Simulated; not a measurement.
# SmFe5, PBE +U with spin-orbit coupling: a self-consistent calculation at fixed positions

Program: an electronic-structure code (development build), plane waves with its own PAW datasets. The cell is strained, with displaced atoms. It was generated, and needn't be a real material.

## Input

Lengths are in Å, energies in eV and positions fractional. Keys for the starting density, mixing and convergence are left out.

```yaml
crystal:
  lattice:
    - [5.023696, -0.064594, 0.079746]
    - [-2.567788, 4.36064, 0.000248]
    - [0.066723, 0.038762, 4.068973]
  atoms:
    - { symbol: Sm, position: [0.963412, 0.946312, 0.963138] }
    - { symbol: Fe, position: [0.304993, 0.618141, 0.055817] }
    - { symbol: Fe, position: [0.637685, 0.321273, 0.981366] }
    - { symbol: Fe, position: [0.488635, 0.02436, 0.54314] }
    - { symbol: Fe, position: [0.555262, 0.572465, 0.436837] }
    - { symbol: Fe, position: [0.940057, 0.516651, 0.482826] }
kpoints:
  mp_grid: { grid: [4, 4, 5], shift: [0.0, 0.0, 0.5] }
magnetization:
  noncollinear: true
  spin_orbit: true
scf:
  occupations: { method: fermi_dirac }
hamiltonian:
  pseudopotentials: { kind: paw_fr }
  xc: pbe
  hubbard:
    projectors: all-electron-ortho-atomic
    sites: [{ species: Sm, l: f, u: 2.99, j: 0.63 }]
basis:
  ecutwfc: 420
```

## Result

- Free energy: -30651.1287 eV per cell, -5108.5214 eV per atom (its zero depends on the PAW datasets)
- Energy extrapolated to zero smearing: -30650.8879 eV per cell
- Valence electrons: 96
- k-points at the start of the run: 42
- Spin: spinor wavefunctions, with every site's spin moment under 0.01 μB

Electrons near each atom are the smooth valence density's integral over a sphere (radii in Å: Sm 1.40, Fe 1.40). The spheres may overlap, only waves up to 11 Å⁻¹ are summed, and the values aren't ionic charges.

| Atom | Electrons |
|---|---|
| Sm 1 | 13.93 |
| Fe 2 | 15.90 |
| Fe 3 | 16.03 |
| Fe 4 | 15.88 |
| Fe 5 | 16.29 |
| Fe 6 | 16.17 |

Eigenvalues of the Hubbard occupation matrices (spin and orbital together):

- Sm 1 4f: 0.01 0.01 0.01 0.01 0.01 0.01 0.01 0.01 0.89 0.89 0.92 0.92 0.94 0.94

Long-wave Fourier components of the smooth valence density, as its integral over the cell times exp(-iG·r), in electrons:

| h k l | d, Å | Re | Im |
|---|---|---|---|
| 1 -1 0 | 4.393 | -10.8 | -8.99 |
| 0 1 0 | 4.327 | -17.0 | 6.08 |
| 1 0 0 | 4.294 | -15.6 | 8.81 |
| 0 0 1 | 4.067 | -1.64 | -3.44 |
| 1 -1 1 | 3.013 | 15.8 | 1.86 |
| 1 0 1 | 3.010 | 4.59 | -4.17 |
| 0 1 1 | 2.992 | 10.8 | 8.15 |
| 1 -1 -1 | 2.957 | 4.22 | 8.49 |
| 0 1 -1 | 2.935 | -0.82 | -16.6 |
| 1 0 -1 | 2.899 | 10.2 | -8.71 |
| 1 -2 0 | 2.530 | 16.3 | -10.6 |
| 2 -1 0 | 2.510 | 20.2 | 1.90 |
| 1 1 0 | 2.473 | 11.8 | 1.84 |
| 2 -2 0 | 2.196 | 15.6 | 12.4 |

A later search on this cell and these settings reached a state 447 meV per atom lower, so the state above isn't the ground state. An open f shell has many self-consistent states, and a run often ends in a higher one.
